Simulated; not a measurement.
# Co2Cl4, PBE with spin-orbit coupling: a self-consistent calculation at fixed positions

Program: an electronic-structure code (development build), plane waves with its own PAW datasets. The cell is a known structure type with other elements put in, at an estimated volume. It was generated, and needn't be a real material.

## Input

Lengths are in Å, energies in eV and positions fractional. Keys for the starting density, mixing and convergence are left out.

```yaml
crystal:
  lattice:
    - [6.02104559, 0.0, 0.0]
    - [0.0, 6.67616493, 0.0]
    - [0.0, 0.0, 3.51546812]
  atoms:
    - { symbol: Co, position: [0.0, 0.0, 0.0], spin: 3, spin_axis: [0.0, 0.0, 1.0] }
    - { symbol: Co, position: [0.5, 0.5, 0.5], spin: -3, spin_axis: [0.0, 0.0, 1.0] }
    - { symbol: Cl, position: [0.278, 0.362, 0.0] }
    - { symbol: Cl, position: [0.722, 0.638, 0.0] }
    - { symbol: Cl, position: [0.778, 0.138, 0.5] }
    - { symbol: Cl, position: [0.222, 0.862, 0.5] }
kpoints:
  mp_grid: { grid: [3, 3, 5], shift: [0.0, 0.5, 0.5] }
magnetization:
  noncollinear: true
  spin_orbit: true
scf:
  occupations: { method: fermi_dirac }
hamiltonian:
  pseudopotentials: { kind: paw_fr }
  xc: pbe
basis:
  ecutwfc: 420
```

## Result

- Free energy: -14573.6790 eV per cell, -2428.9465 eV per atom (its zero depends on the PAW datasets)
- Energy extrapolated to zero smearing: -14573.6350 eV per cell
- Valence electrons: 62
- k-points at the start of the run: 12
- Spin: spinor wavefunctions
- Total spin moment of the cell: about (0.0, 0.0, 0.0) μB

Electrons near each atom are the smooth valence density's integral over a sphere (radii in Å: Co 1.39, Cl 1.28). The spheres may overlap, only waves up to 11 Å⁻¹ are summed, and the values aren't ionic charges. The spin moments are the program's own, under a smooth weight round each atom that overlaps its neighbours', so an atom can show some of a neighbour's spin and they needn't add up to the total.

| Atom | Electrons | Spin moment (x, y, z), μB |
|---|---|---|
| Co 1 | 16.04 | 0.00, 0.00, 2.38 |
| Co 2 | 16.04 | 0.00, 0.00, -2.38 |
| Cl 3 | 6.21 | 0.00, 0.00, -0.10 |
| Cl 4 | 6.21 | 0.00, 0.00, -0.10 |
| Cl 5 | 6.21 | 0.00, 0.00, 0.10 |
| Cl 6 | 6.21 | 0.00, 0.00, 0.10 |

Long-wave Fourier components of the smooth valence density, as the integral over the cell of the density times exp(-iG·r), in electrons:

| h k l | d, Å | Re | Im |
|---|---|---|---|
| 1 1 0 | 4.471 | 31.1 | 0.00 |
| 1 -1 0 | 4.471 | 31.1 | 0.00 |
| 0 2 0 | 3.338 | 23.6 | 0.00 |
| 0 1 1 | 3.111 | 15.7 | 0.00 |
| 0 1 -1 | 3.111 | 15.7 | 0.00 |
| 1 0 1 | 3.036 | 22.4 | 0.00 |
| 1 0 -1 | 3.036 | 22.4 | 0.00 |
| 2 0 0 | 3.010 | 11.8 | 0.00 |
| 1 2 0 | 2.919 | 13.0 | 0.00 |
| 1 -2 0 | 2.919 | -13.0 | 0.00 |
| 1 1 1 | 2.764 | -9.17 | 0.00 |
| 1 1 -1 | 2.764 | -9.17 | 0.00 |
| 1 -1 1 | 2.764 | 9.17 | 0.00 |
| 1 -1 -1 | 2.764 | 9.17 | 0.00 |

This state isn't known to be the ground state.
